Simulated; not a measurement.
# As2O6Ba6B2, a composed functional: a self-consistent calculation at fixed positions

Program: an electronic-structure code (development build), plane waves with its own PAW datasets. The cell matches entry 8103921 of the Crystallography Open Database, at 0.978 times its volume per atom.

## Input

Lengths are in Å, energies in eV and positions fractional. Keys for the starting density, mixing and convergence are left out.

```yaml
crystal:
  lattice:
    - [5.486924, 0.0, 0.0]
    - [-2.743462, 4.751817, 0.0]
    - [0.0, 0.0, 13.5049]
  atoms:
    - { symbol: As, position: [0.0, 0.0, 0.0] }
    - { symbol: As, position: [0.0, 0.0, 0.5] }
    - { symbol: O, position: [0.5225, 0.045, 0.25] }
    - { symbol: O, position: [0.4775, 0.5225, 0.75] }
    - { symbol: O, position: [0.955, 0.4775, 0.25] }
    - { symbol: O, position: [0.4775, 0.955, 0.75] }
    - { symbol: O, position: [0.5225, 0.4775, 0.25] }
    - { symbol: O, position: [0.045, 0.5225, 0.75] }
    - { symbol: Ba, position: [0.33333, 0.66667, 0.09945] }
    - { symbol: Ba, position: [0.66666, 0.33333, 0.59945] }
    - { symbol: Ba, position: [0.33333, 0.66667, 0.40055] }
    - { symbol: Ba, position: [0.66667, 0.33334, 0.90055] }
    - { symbol: B, position: [0.33333, 0.66667, 0.75] }
    - { symbol: B, position: [0.66666, 0.33333, 0.25] }
    - { symbol: Ba, position: [0.0, 0.0, 0.25] }
    - { symbol: Ba, position: [0.0, 0.0, 0.75] }
kpoints:
  mp_grid: { grid: [4, 4, 2], shift: [0.0, 0.0, 0.5] }
magnetization:
  spin_polarized: false
scf:
  occupations: { method: fermi_dirac, width: 0.0369 }
  lower_state_search: "off"
hamiltonian:
  pseudopotentials: { kind: paw }
  xc: { exchange: pbe, correlation: pbe }
basis:
  ecutwfc: 420
```

## Result

- Free energy: -49147.6847 eV per cell, -3071.7303 eV per atom (its zero depends on the PAW datasets)
- Energy extrapolated to zero smearing: -49147.6847 eV per cell
- Valence electrons: 132
- k-points at the start of the run: 4
- Spin: not polarised

Electrons near each atom are the smooth valence density's integral over a sphere (radii in Å: As 1.40, O 0.95, Ba 1.40, B 1.15). The spheres may overlap, only waves up to 11 Å⁻¹ are summed, and the values aren't ionic charges.

| Atom | Electrons |
|---|---|
| As 1 | 14.06 |
| As 2 | 14.06 |
| O 3 | 5.87 |
| O 4 | 5.87 |
| O 5 | 5.87 |
| O 6 | 5.87 |
| O 7 | 5.87 |
| O 8 | 5.87 |
| Ba 9 | 7.38 |
| Ba 10 | 7.38 |
| Ba 11 | 7.38 |
| Ba 12 | 7.38 |
| B 13 | 5.47 |
| B 14 | 5.47 |
| Ba 15 | 7.44 |
| Ba 16 | 7.44 |

Long-wave Fourier components of the smooth valence density, as the integral over the cell of the density times exp(-iG·r), in electrons:

| h k l | d, Å | Re | Im |
|---|---|---|---|
| 0 0 2 | 6.752 | -17.5 | 0.00 |
| 1 0 0 | 4.752 | 12.7 | 0.00 |
| 1 -1 0 | 4.752 | 12.7 | 0.00 |
| 0 1 0 | 4.752 | 12.7 | 0.00 |
| 1 0 1 | 4.482 | -2.60 | 0.00 |
| 1 0 -1 | 4.482 | 2.60 | 0.00 |
| 1 -1 1 | 4.482 | 2.60 | 0.00 |
| 1 -1 -1 | 4.482 | -2.60 | 0.00 |
| 0 1 1 | 4.482 | 2.60 | 0.00 |
| 0 1 -1 | 4.482 | -2.60 | 0.00 |
| 1 0 2 | 3.886 | 22.6 | 0.00 |
| 1 0 -2 | 3.886 | 22.6 | 0.00 |
| 1 -1 2 | 3.886 | 22.6 | 0.00 |
| 1 -1 -2 | 3.886 | 22.6 | 0.00 |

This state isn't known to be the ground state.
